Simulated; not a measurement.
# BiKS2, PBE: a self-consistent calculation at fixed positions

Program: an electronic-structure code (development build), plane waves with its own PAW datasets. The cell is a known structure type with other elements put in, at an estimated volume. It was generated, and needn't be a real material.

## Input

Lengths are in Å, energies in eV and positions fractional. Keys for the starting density, mixing and convergence are left out.

```yaml
crystal:
  lattice:
    - [4.191522, 0.0, 0.0]
    - [-2.095761, 3.629968, 0.0]
    - [-2.095761, 1.209986, 7.545117]
  atoms:
    - { symbol: Bi, position: [0.5, 0.5, 0.5] }
    - { symbol: K, position: [0.0, 0.0, 0.0] }
    - { symbol: S, position: [0.23852, 0.76148, 0.71556] }
    - { symbol: S, position: [0.76148, 0.23852, 0.28444] }
kpoints:
  mp_grid: { grid: [5, 5, 3], shift: [0.5, 0.5, 0.5] }
magnetization:
  spin_polarized: false
scf:
  occupations: { method: fermi_dirac }
  lower_state_search: "off"
hamiltonian:
  pseudopotentials: { kind: paw }
  xc: pbe
basis:
  ecutwfc: 420
```

## Result

- Free energy: -15741.6793 eV per cell, -3935.4198 eV per atom (its zero depends on the PAW datasets)
- Energy extrapolated to zero smearing: -15741.6793 eV per cell
- Valence electrons: 36
- k-points at the start of the run: 24
- Spin: not polarised

Electrons near each atom are the smooth valence density's integral over a sphere (radii in Å: Bi 1.40, K 1.40, S 1.32). The spheres may overlap, only waves up to 11 Å⁻¹ are summed, and the values aren't ionic charges.

| Atom | Electrons |
|---|---|
| Bi 1 | 12.55 |
| K 2 | 7.84 |
| S 3 | 5.22 |
| S 4 | 5.22 |

Long-wave Fourier components of the smooth valence density, as the integral over the cell of the density times exp(-iG·r), in electrons:

| h k l | d, Å | Re | Im |
|---|---|---|---|
| 0 0 1 | 7.545 | -7.56 | 0.00 |
| 0 0 2 | 3.773 | 8.89 | 0.00 |
| 0 1 0 | 3.584 | -2.88 | 0.00 |
| 1 0 0 | 3.584 | -2.88 | 0.00 |
| 1 -1 -1 | 3.584 | -2.88 | 0.00 |
| 1 0 -1 | 3.457 | 8.08 | 0.00 |
| 1 -1 0 | 3.457 | 8.08 | 0.00 |
| 0 1 1 | 3.457 | 8.08 | 0.00 |
| 0 1 -1 | 3.055 | 18.4 | 0.00 |
| 1 0 1 | 3.055 | 18.4 | 0.00 |
| 1 -1 -2 | 3.055 | 18.4 | 0.00 |
| 1 0 -2 | 2.832 | -0.92 | 0.00 |
| 1 -1 1 | 2.832 | -0.92 | 0.00 |
| 0 1 2 | 2.832 | -0.92 | 0.00 |

This state isn't known to be the ground state.
